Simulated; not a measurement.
# BrSmBi2O4, a composed functional: a self-consistent calculation at fixed positions

Program: an electronic-structure code (development build), plane waves with its own PAW datasets. The cell is a slab in vacuum. It was generated, and needn't be a real material.

## Input

Lengths are in Å, energies in eV and positions fractional. Keys for the starting density, mixing and convergence are left out.

```yaml
crystal:
  lattice:
    - [3.808729, 0.0, 0.0]
    - [-0.00579, 3.828775, 0.0]
    - [0.0, 0.0, 24.04335945]
  atoms:
    - { symbol: Br, position: [0.051481, 0.942551, 0.64647203] }
    - { symbol: Sm, position: [0.001427, 0.021353, 0.44968744] }
    - { symbol: Bi, position: [0.486732, 0.49607, 0.35352797] }
    - { symbol: Bi, position: [0.557346, 0.548618, 0.55652748] }
    - { symbol: O, position: [0.019276, 0.519484, 0.3961801] }
    - { symbol: O, position: [0.494848, 0.039871, 0.39818682] }
    - { symbol: O, position: [0.09531, 0.502844, 0.50608208] }
    - { symbol: O, position: [0.491091, 0.988366, 0.51408728] }
kpoints:
  mp_grid: { grid: [5, 5, 1], shift: [0.0, 0.5, 0.0] }
magnetization:
  spin_polarized: false
scf:
  occupations: { method: fermi_dirac }
  lower_state_search: "off"
hamiltonian:
  pseudopotentials: { kind: paw }
  xc: { exchange: { rpw86: 0.82, b88: 0.18 }, correlation: pbe }
efield:
  axis: 3
  dipole_correction: true
basis:
  ecutwfc: 420
```

## Result

- Free energy: -38350.3958 eV per cell, -4793.7995 eV per atom (its zero depends on the PAW datasets)
- Energy extrapolated to zero smearing: -38350.0641 eV per cell
- Valence electrons: 77
- k-points at the start of the run: 13
- Spin: not polarised

Electrons near each atom are the smooth valence density's integral over a sphere (radii in Å: Br 1.40, Sm 1.40, Bi 1.40, O 0.95). The spheres may overlap, only waves up to 11 Å⁻¹ are summed, and the values aren't ionic charges.

| Atom | Electrons |
|---|---|
| Br 1 | 5.94 |
| Sm 2 | 13.88 |
| Bi 3 | 12.98 |
| Bi 4 | 12.87 |
| O 5 | 5.78 |
| O 6 | 5.79 |
| O 7 | 5.71 |
| O 8 | 5.76 |

Long-wave Fourier components of the smooth valence density, as its integral over the cell times exp(-iG·r), in electrons:

| h k l | d, Å | Re | Im |
|---|---|---|---|
| 0 0 1 | 24.043 | -63.5 | -12.4 |
| 0 0 2 | 12.022 | 32.4 | 16.8 |
| 0 0 3 | 8.014 | -3.87 | -11.3 |
| 0 0 4 | 6.011 | -8.22 | 0.23 |
| 0 0 5 | 4.809 | 4.72 | 9.27 |
| 0 0 6 | 4.007 | 3.38 | -12.7 |
| 0 1 0 | 3.829 | -4.75 | 2.49 |
| 1 0 0 | 3.809 | -5.15 | -2.71 |
| 0 1 1 | 3.781 | -0.88 | 2.60 |
| 0 1 -1 | 3.781 | 5.40 | -6.60 |
| 1 0 1 | 3.762 | 1.61 | 5.90 |
| 1 0 -1 | 3.762 | 3.94 | -2.03 |
| 0 1 2 | 3.648 | 7.91 | -0.37 |
| 0 1 -2 | 3.648 | -1.68 | 2.24 |

This state isn't known to be the ground state.
